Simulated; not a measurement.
# Fe2O4, r2SCAN: a self-consistent calculation at fixed positions

Program: an electronic-structure code (development build), plane waves with its own PAW datasets. The cell is a known structure type with other elements put in, at an estimated volume. It was generated, and needn't be a real material.

## Input

Lengths are in Å, energies in eV and positions fractional. Keys for the starting density, mixing and convergence are left out.

```yaml
crystal:
  lattice:
    - [4.62351091, 0.0, 0.0]
    - [0.0, 4.62351091, 0.0]
    - [0.0, 0.0, 3.03927265]
  atoms:
    - { symbol: Fe, position: [0.0, 0.0, 0.0], spin: 4.0 }
    - { symbol: Fe, position: [0.5, 0.5, 0.5], spin: 4.0 }
    - { symbol: O, position: [0.304, 0.304, 0.0] }
    - { symbol: O, position: [0.696, 0.696, 0.0] }
    - { symbol: O, position: [0.804, 0.196, 0.5] }
    - { symbol: O, position: [0.196, 0.804, 0.5] }
kpoints:
  mp_grid: { grid: [4, 4, 6], shift: [0.5, 0.5, 0.0] }
magnetization:
  spin_polarized: true
scf:
  occupations: { method: gaussian, width: 0.0126 }
hamiltonian:
  pseudopotentials: { kind: paw }
  xc: r2scan
basis:
  ecutwfc: 500
```

## Result

- Free energy: -11243.2001 eV per cell, -1873.8667 eV per atom (its zero depends on the PAW datasets)
- Energy extrapolated to zero smearing: -11243.1999 eV per cell
- Valence electrons: 56
- k-points at the start of the run: 12
- Spin: collinear
- Total spin moment of the cell: about 8.1 μB

Electrons near each atom are the smooth valence density's integral over a sphere (radii in Å: Fe 1.40, O 0.95). The spheres may overlap, only waves up to 11 Å⁻¹ are summed, and the values aren't ionic charges. The spin moments are the program's own, from other spheres that don't overlap.

| Atom | Electrons | Spin moment, μB |
|---|---|---|
| Fe 1 | 15.89 | 3.41 |
| Fe 2 | 15.89 | 3.41 |
| O 3 | 5.62 | 0.17 |
| O 4 | 5.62 | 0.17 |
| O 5 | 5.62 | 0.17 |
| O 6 | 5.62 | 0.17 |

Long-wave Fourier components of the smooth valence density, as its integral over the cell times exp(-iG·r), in electrons:

| h k l | d, Å | Re | Im |
|---|---|---|---|
| 1 1 0 | 3.269 | 25.1 | 0.00 |
| 1 -1 0 | 3.269 | 25.1 | 0.00 |
| 0 1 1 | 2.540 | 14.9 | 0.00 |
| 0 1 -1 | 2.540 | 14.9 | 0.00 |
| 1 0 1 | 2.540 | 14.9 | 0.00 |
| 1 0 -1 | 2.540 | 14.9 | 0.00 |
| 0 2 0 | 2.312 | 7.77 | 0.00 |
| 2 0 0 | 2.312 | 7.77 | 0.00 |
| 1 1 1 | 2.226 | -12.2 | 0.00 |
| 1 1 -1 | 2.226 | -12.2 | 0.00 |
| 1 -1 1 | 2.226 | 12.2 | 0.00 |
| 1 -1 -1 | 2.226 | 12.2 | 0.00 |
| 1 2 0 | 2.068 | 7.43 | 0.00 |
| 1 -2 0 | 2.068 | -7.43 | 0.00 |

This state isn't known to be the ground state.
